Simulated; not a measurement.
# Ge4O2N4, r2SCAN: a self-consistent calculation at fixed positions

Program: an electronic-structure code (development build), plane waves with its own PAW datasets. The cell is a known structure type with other elements put in, then strained and with its atoms displaced. It was generated, and needn't be a real material. It carries a charge of -1 e.

## Input

Lengths are in Å, energies in eV and positions fractional. Keys for the starting density, mixing and convergence are left out.

```yaml
crystal:
  lattice:
    - [4.386123, 2.783623, 0.01891]
    - [4.419118, -2.836706, -0.040871]
    - [0.012046, -0.052755, -4.757967]
  atoms:
    - { symbol: Ge, position: [0.330696, 0.037022, 0.723083] }
    - { symbol: Ge, position: [0.670798, 0.962456, 0.212272] }
    - { symbol: Ge, position: [0.955657, 0.677813, 0.737431] }
    - { symbol: Ge, position: [0.024759, 0.324635, 0.239142] }
    - { symbol: O, position: [0.210729, 0.793438, 0.759766] }
    - { symbol: O, position: [0.797993, 0.202526, 0.271139] }
    - { symbol: "N", position: [0.356958, 0.09188, 0.367317] }
    - { symbol: "N", position: [0.649186, 0.90856, 0.874764] }
    - { symbol: "N", position: [0.897085, 0.661233, 0.383687] }
    - { symbol: "N", position: [0.090598, 0.351966, 0.875942] }
kpoints:
  mp_grid: { grid: [4, 4, 4], shift: [0.0, 0.5, 0.0] }
magnetization:
  spin_polarized: false
scf:
  occupations: { method: fermi_dirac }
  lower_state_search: "off"
hamiltonian:
  pseudopotentials: { kind: paw }
  xc: r2scan
total_charge: -1
basis:
  ecutwfc: 500
```

## Result

- Free energy: -19871.1285 eV per cell, -1987.1128 eV per atom (its zero depends on the PAW datasets)
- Energy extrapolated to zero smearing: -19871.0882 eV per cell
- Valence electrons: 89
- k-points at the start of the run: 32
- Spin: not polarised

Electrons near each atom are the smooth valence density's integral over a sphere (radii in Å: Ge 1.40, O 0.95, N 1.02). The spheres may overlap, only waves up to 11 Å⁻¹ are summed, and the values aren't ionic charges.

| Atom | Electrons |
|---|---|
| Ge 1 | 15.89 |
| Ge 2 | 16.16 |
| Ge 3 | 15.98 |
| Ge 4 | 15.90 |
| O 5 | 6.07 |
| O 6 | 6.17 |
| N 7 | 5.64 |
| N 8 | 5.79 |
| N 9 | 5.57 |
| N 10 | 5.54 |

Long-wave Fourier components of the smooth valence density, as the integral over the cell of the density times exp(-iG·r), in electrons:

| h k l | d, Å | Re | Im |
|---|---|---|---|
| 0 1 0 | 4.762 | 17.6 | 0.36 |
| 0 0 1 | 4.757 | 0.25 | 0.21 |
| 1 0 0 | 4.712 | 16.1 | 1.70 |
| 1 1 0 | 4.402 | -34.8 | -0.68 |
| 0 1 1 | 3.401 | -20.8 | -1.41 |
| 1 0 -1 | 3.374 | -21.3 | 3.65 |
| 0 1 -1 | 3.331 | 21.8 | -1.03 |
| 1 0 1 | 3.322 | 20.2 | 3.07 |
| 1 1 1 | 3.239 | -1.50 | 0.75 |
| 1 1 -1 | 3.223 | 0.24 | 2.54 |
| 1 -1 0 | 2.809 | -17.2 | 0.03 |
| 1 2 0 | 2.614 | -24.2 | -0.28 |
| 2 1 0 | 2.589 | -21.3 | -1.95 |
| 1 -1 -1 | 2.442 | -28.4 | 12.0 |

This state isn't known to be the ground state.
